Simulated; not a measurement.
# ZrP, revPBE: a self-consistent calculation at fixed positions

Program: an electronic-structure code (development build), plane waves with its own PAW datasets. The cell is a known structure type with other elements put in, then strained and with its atoms displaced. It was generated, and needn't be a real material.

## Input

Lengths are in Å, energies in eV and positions fractional. Keys for the starting density, mixing and convergence are left out.

```yaml
crystal:
  lattice:
    - [0.001549, 2.580022, 2.549978]
    - [2.575015, 0.000755, 2.550772]
    - [2.572378, 2.57818, 0.003392]
  atoms:
    - { symbol: Zr, position: [0.021607, 0.998111, 0.999721] }
    - { symbol: P, position: [0.463797, 0.50951, 0.503629] }
kpoints:
  mp_grid: { grid: [6, 6, 6], shift: [0.0, 0.5, 0.0] }
magnetization:
  spin_polarized: false
scf:
  occupations: { method: gaussian, width: 0.0288 }
  lower_state_search: "off"
hamiltonian:
  pseudopotentials: { kind: paw }
  xc: revpbe
basis:
  ecutwfc: 420
```

## Result

- Free energy: -4949.0578 eV per cell, -2474.5289 eV per atom (its zero depends on the PAW datasets)
- Energy extrapolated to zero smearing: -4949.0576 eV per cell
- Valence electrons: 17
- k-points at the start of the run: 108
- Spin: not polarised

Electrons near each atom are the smooth valence density's integral over a sphere (radii in Å: Zr 1.40, P 1.39). The spheres may overlap, only waves up to 11 Å⁻¹ are summed, and the values aren't ionic charges.

| Atom | Electrons |
|---|---|
| Zr 1 | 10.33 |
| P 2 | 5.08 |

Long-wave Fourier components of the smooth valence density, as its integral over the cell times exp(-iG·r), in electrons:

| h k l | d, Å | Re | Im |
|---|---|---|---|
| 1 1 1 | 2.966 | 4.02 | -1.00 |
| 0 1 0 | 2.965 | 4.05 | 0.18 |
| 1 0 0 | 2.963 | 4.05 | -1.24 |
| 0 0 1 | 2.961 | 4.04 | 0.05 |
| 1 0 1 | 2.579 | 6.01 | -0.40 |
| 0 1 1 | 2.573 | 6.06 | -0.04 |
| 1 1 0 | 2.549 | 5.88 | -0.39 |
| 1 -1 0 | 1.822 | 2.62 | -0.32 |
| 1 1 2 | 1.821 | 2.62 | -0.28 |
| 2 1 1 | 1.814 | 2.51 | -0.57 |
| 1 2 1 | 1.812 | 2.58 | -0.26 |
| 0 1 -1 | 1.812 | 2.58 | 0.02 |
| 1 0 -1 | 1.809 | 2.56 | -0.30 |
| 2 1 2 | 1.554 | 1.77 | -0.35 |

This state isn't known to be the ground state.
